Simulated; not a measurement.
# Cu2S8K4Nb2, a composed functional: a self-consistent calculation at fixed positions

Program: an electronic-structure code (development build), plane waves with its own PAW datasets. The cell matches entry 8103944 of the Crystallography Open Database, at 0.977 times its volume per atom.

## Input

Lengths are in Å, energies in eV and positions fractional. Keys for the starting density, mixing and convergence are left out.

```yaml
crystal:
  lattice:
    - [-5.541311, 0.0, 0.0]
    - [2.770656, 0.0, 11.472548]
    - [2.770656, 6.514637, 0.0]
  atoms:
    - { symbol: Cu, position: [0.625, 0.25, 0.25] }
    - { symbol: Cu, position: [0.375, 0.75, 0.75] }
    - { symbol: S, position: [0.31896, 0.36206, 0.04806] }
    - { symbol: S, position: [0.0431, 0.36206, 0.45194] }
    - { symbol: S, position: [0.40884, 0.13794, 0.45194] }
    - { symbol: S, position: [0.7291, 0.13794, 0.04806] }
    - { symbol: S, position: [0.68104, 0.63794, 0.95194] }
    - { symbol: S, position: [0.9569, 0.63794, 0.54806] }
    - { symbol: S, position: [0.59116, 0.86206, 0.54806] }
    - { symbol: S, position: [0.2709, 0.86206, 0.95194] }
    - { symbol: K, position: [0.30346, 0.60692, 0.25] }
    - { symbol: K, position: [0.94654, 0.89308, 0.25] }
    - { symbol: K, position: [0.69654, 0.39308, 0.75] }
    - { symbol: K, position: [0.05346, 0.10692, 0.75] }
    - { symbol: Nb, position: [0.125, 0.25, 0.25] }
    - { symbol: Nb, position: [0.875, 0.75, 0.75] }
kpoints:
  mp_grid: { grid: [4, 2, 3], shift: [0.5, 0.0, 0.5] }
magnetization:
  spin_polarized: false
scf:
  occupations: { method: fermi_dirac }
  lower_state_search: "off"
hamiltonian:
  pseudopotentials: { kind: paw }
  xc: { exchange: r2scan, correlation: pbe }
basis:
  ecutwfc: 500
```

## Result

- Free energy: -35824.9179 eV per cell, -2239.0574 eV per atom (its zero depends on the PAW datasets)
- Energy extrapolated to zero smearing: -35824.9179 eV per cell
- Valence electrons: 148
- k-points at the start of the run: 12
- Spin: not polarised

Electrons near each atom are the smooth valence density's integral over a sphere (radii in Å: Cu 1.40, S 1.32, K 1.40, Nb 1.40). The spheres may overlap, only waves up to 11 Å⁻¹ are summed, and the values aren't ionic charges.

| Atom | Electrons |
|---|---|
| Cu 1 | 18.77 |
| Cu 2 | 18.77 |
| S 3 | 5.48 |
| S 4 | 5.48 |
| S 5 | 5.48 |
| S 6 | 5.48 |
| S 7 | 5.48 |
| S 8 | 5.48 |
| S 9 | 5.48 |
| S 10 | 5.48 |
| K 11 | 7.82 |
| K 12 | 7.82 |
| K 13 | 7.82 |
| K 14 | 7.82 |
| Nb 15 | 11.74 |
| Nb 16 | 11.74 |

Long-wave Fourier components of the smooth valence density, as its integral over the cell times exp(-iG·r), in electrons:

| h k l | d, Å | Re | Im |
|---|---|---|---|
| 0 2 0 | 5.736 | -55.7 | 0.00 |
| 0 1 1 | 5.665 | -46.4 | 0.00 |
| 0 1 -1 | 5.665 | 46.4 | 0.00 |
| 1 0 0 | 4.978 | -5.55 | 0.00 |
| 1 0 -1 | 4.978 | -5.55 | 0.00 |
| 1 -1 0 | 4.978 | -5.55 | 0.00 |
| 1 -1 -1 | 4.978 | 5.55 | 0.00 |
| 1 -2 0 | 4.243 | 15.5 | 0.00 |
| 1 -2 -1 | 4.243 | 15.5 | 0.00 |
| 1 1 0 | 4.243 | 15.5 | 0.00 |
| 1 1 -1 | 4.243 | -15.5 | 0.00 |
| 1 2 0 | 3.411 | 9.42 | 0.00 |
| 1 2 -1 | 3.411 | 9.42 | 0.00 |
| 1 -3 0 | 3.411 | 9.42 | 0.00 |

This state isn't known to be the ground state.
